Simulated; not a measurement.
# BaTiO3, LDA: a self-consistent calculation at fixed positions

Program: an electronic-structure code (development build), plane waves with its own PAW datasets. The cell is a slab in vacuum. It was generated, and needn't be a real material.

## Input

Lengths are in Å, energies in eV and positions fractional. Keys for the starting density, mixing and convergence are left out.

```yaml
crystal:
  lattice:
    - [5.627787, 0.0, 0.0]
    - [0.012798, 3.95088, 0.0]
    - [0.0, 0.0, 18.47490916]
  atoms:
    - { symbol: Ba, position: [0.8546, 0.012509, 0.4622614] }
    - { symbol: Ti, position: [0.357903, 0.485898, 0.46354699] }
    - { symbol: O, position: [0.368969, 0.996745, 0.46008345] }
    - { symbol: O, position: [0.117687, 0.494691, 0.53991655] }
    - { symbol: O, position: [0.599336, 0.469865, 0.53957938] }
kpoints:
  mp_grid: { grid: [3, 5, 1], shift: [0.5, 0.0, 0.0] }
magnetization:
  spin_polarized: true
scf:
  occupations: { method: cold, width: 0.0155 }
hamiltonian:
  pseudopotentials: { kind: paw }
  xc: lda
efield:
  axis: 3
  dipole_correction: true
basis:
  ecutwfc: 420
```

## Result

- Free energy: -9897.0943 eV per cell, -1979.4189 eV per atom (its zero depends on the PAW datasets)
- Energy extrapolated to zero smearing: -9897.0943 eV per cell
- Valence electrons: 40
- k-points at the start of the run: 8
- Spin: collinear, with every site's spin moment under 0.01 μB

Electrons near each atom are the smooth valence density's integral over a sphere (radii in Å: Ba 1.40, Ti 1.40, O 0.95). The spheres may overlap, only waves up to 11 Å⁻¹ are summed, and the values aren't ionic charges.

| Atom | Electrons |
|---|---|
| Ba 1 | 7.36 |
| Ti 2 | 11.54 |
| O 3 | 5.62 |
| O 4 | 5.41 |
| O 5 | 5.42 |

Long-wave Fourier components of the smooth valence density, as its integral over the cell times exp(-iG·r), in electrons:

| h k l | d, Å | Re | Im |
|---|---|---|---|
| 0 0 1 | 18.475 | -38.2 | -3.25 |
| 0 0 2 | 9.238 | 33.2 | 5.84 |
| 0 0 3 | 6.158 | -26.1 | -7.42 |
| 1 0 0 | 5.628 | -6.33 | -7.00 |
| 1 0 1 | 5.383 | 4.73 | 8.09 |
| 1 0 -1 | 5.383 | 7.52 | 5.47 |
| 1 0 2 | 4.806 | -2.85 | -8.66 |
| 1 0 -2 | 4.806 | -8.24 | -3.64 |
| 0 0 4 | 4.619 | 18.0 | 7.94 |
| 1 0 3 | 4.154 | 0.81 | 8.69 |
| 1 0 -3 | 4.154 | 8.45 | 1.63 |
| 0 1 0 | 3.951 | -8.35 | -2.19 |
| 0 1 1 | 3.864 | 8.18 | -1.01 |
| 0 1 -1 | 3.864 | 8.10 | 5.22 |

This state isn't known to be the ground state.
